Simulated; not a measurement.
# Fe4Tl4, a composed functional: a self-consistent calculation at fixed positions

Program: an electronic-structure code (development build), plane waves with its own PAW datasets. The cell is a known structure type with other elements put in, at an estimated volume. It was generated, and needn't be a real material.

## Input

Lengths are in Å, energies in eV and positions fractional. Keys for the starting density, mixing and convergence are left out.

```yaml
crystal:
  lattice:
    - [6.605801, 0.0, 0.0]
    - [0.0, 5.960343, 0.0]
    - [0.0, 0.0, 3.696311]
  atoms:
    - { symbol: Fe, position: [0.19, 0.01, 0.25] }
    - { symbol: Fe, position: [0.81, 0.99, 0.75] }
    - { symbol: Fe, position: [0.69, 0.49, 0.75] }
    - { symbol: Fe, position: [0.31, 0.51, 0.25] }
    - { symbol: Tl, position: [0.58, 0.2, 0.25] }
    - { symbol: Tl, position: [0.42, 0.8, 0.75] }
    - { symbol: Tl, position: [0.08, 0.3, 0.75] }
    - { symbol: Tl, position: [0.92, 0.7, 0.25] }
kpoints:
  mp_grid: { grid: [3, 3, 5], shift: [0.5, 0.5, 0.0] }
magnetization:
  spin_polarized: false
scf:
  occupations: { method: gaussian, width: 0.0499 }
  lower_state_search: "off"
hamiltonian:
  pseudopotentials: { kind: paw }
  xc: { exchange: r2scan, correlation: pbe }
basis:
  ecutwfc: 500
```

## Result

- Free energy: -63757.0918 eV per cell, -7969.6365 eV per atom (its zero depends on the PAW datasets)
- Energy extrapolated to zero smearing: -63757.0823 eV per cell
- Valence electrons: 116
- k-points at the start of the run: 12
- Spin: not polarised

Electrons near each atom are the smooth valence density's integral over a sphere (radii in Å: Fe 1.40, Tl 1.40). The spheres may overlap, only waves up to 11 Å⁻¹ are summed, and the values aren't ionic charges.

| Atom | Electrons |
|---|---|
| Fe 1 | 15.58 |
| Fe 2 | 15.58 |
| Fe 3 | 15.58 |
| Fe 4 | 15.58 |
| Tl 5 | 11.51 |
| Tl 6 | 11.51 |
| Tl 7 | 11.51 |
| Tl 8 | 11.51 |

Long-wave Fourier components of the smooth valence density, as its integral over the cell times exp(-iG·r), in electrons:

| h k l | d, Å | Re | Im |
|---|---|---|---|
| 1 1 0 | 4.425 | 9.72 | 0.00 |
| 1 -1 0 | 4.425 | 9.72 | 0.00 |
| 2 0 0 | 3.303 | -18.9 | 0.00 |
| 1 0 1 | 3.226 | -30.0 | 0.00 |
| 1 0 -1 | 3.226 | 30.0 | 0.00 |
| 0 2 0 | 2.980 | 22.9 | 0.00 |
| 2 1 0 | 2.889 | -23.1 | 0.00 |
| 2 -1 0 | 2.889 | 23.1 | 0.00 |
| 1 1 1 | 2.837 | 20.6 | 0.00 |
| 1 1 -1 | 2.837 | -20.6 | 0.00 |
| 1 -1 1 | 2.837 | -20.6 | 0.00 |
| 1 -1 -1 | 2.837 | 20.6 | 0.00 |
| 1 2 0 | 2.716 | 2.06 | 0.00 |
| 1 -2 0 | 2.716 | -2.06 | 0.00 |

This state isn't known to be the ground state.
